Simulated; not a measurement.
# BaAg2S2, r2SCAN: a self-consistent calculation at fixed positions

Program: an electronic-structure code (development build), plane waves with its own PAW datasets. The cell matches entry 1509711 of the Crystallography Open Database, at 1.033 times its volume per atom.

## Input

Lengths are in Å, energies in eV and positions fractional. Keys for the starting density, mixing and convergence are left out.

```yaml
crystal:
  lattice:
    - [4.434243, 0.0, 0.0]
    - [-2.217121, 3.840169, 0.0]
    - [0.0, 0.0, 7.273129]
  atoms:
    - { symbol: Ba, position: [0.0, 0.0, 0.0] }
    - { symbol: Ag, position: [0.3333, 0.6667, 0.6225] }
    - { symbol: Ag, position: [0.6667, 0.3333, 0.3775] }
    - { symbol: S, position: [0.3333, 0.6667, 0.2529] }
    - { symbol: S, position: [0.6667, 0.3333, 0.7471] }
kpoints:
  mp_grid: { grid: [5, 5, 3], shift: [0.0, 0.0, 0.0] }
magnetization:
  spin_polarized: false
scf:
  occupations: { method: fermi_dirac, width: 0.0613 }
  lower_state_search: "off"
hamiltonian:
  pseudopotentials: { kind: paw }
  xc: r2scan
basis:
  ecutwfc: 500
```

## Result

- Free energy: -22989.2208 eV per cell, -4597.8442 eV per atom (its zero depends on the PAW datasets)
- Energy extrapolated to zero smearing: -22989.2208 eV per cell
- Valence electrons: 60
- k-points at the start of the run: 24
- Spin: not polarised

Electrons near each atom are the smooth valence density's integral over a sphere (radii in Å: Ba 1.40, Ag 1.40, S 1.32). The spheres may overlap, only waves up to 11 Å⁻¹ are summed, and the values aren't ionic charges.

| Atom | Electrons |
|---|---|
| Ba 1 | 7.37 |
| Ag 2 | 17.96 |
| Ag 3 | 17.96 |
| S 4 | 5.32 |
| S 5 | 5.32 |

Long-wave Fourier components of the smooth valence density, as its integral over the cell times exp(-iG·r), in electrons:

| h k l | d, Å | Re | Im |
|---|---|---|---|
| 0 0 1 | 7.273 | -17.4 | 0.00 |
| 0 1 0 | 3.840 | -13.4 | 0.00 |
| 1 0 0 | 3.840 | -13.4 | 0.00 |
| 1 -1 0 | 3.840 | -13.4 | 0.00 |
| 0 0 2 | 3.637 | -1.56 | 0.00 |
| 0 1 1 | 3.396 | 3.11 | 0.00 |
| 0 1 -1 | 3.396 | 25.0 | 0.00 |
| 1 0 1 | 3.396 | 25.0 | 0.00 |
| 1 0 -1 | 3.396 | 3.11 | 0.00 |
| 1 -1 1 | 3.396 | 3.12 | 0.00 |
| 1 -1 -1 | 3.396 | 25.0 | 0.00 |
| 0 1 2 | 2.640 | 24.1 | 0.00 |
| 0 1 -2 | 2.640 | -15.5 | 0.00 |
| 1 0 2 | 2.640 | -15.5 | 0.00 |

This state isn't known to be the ground state.
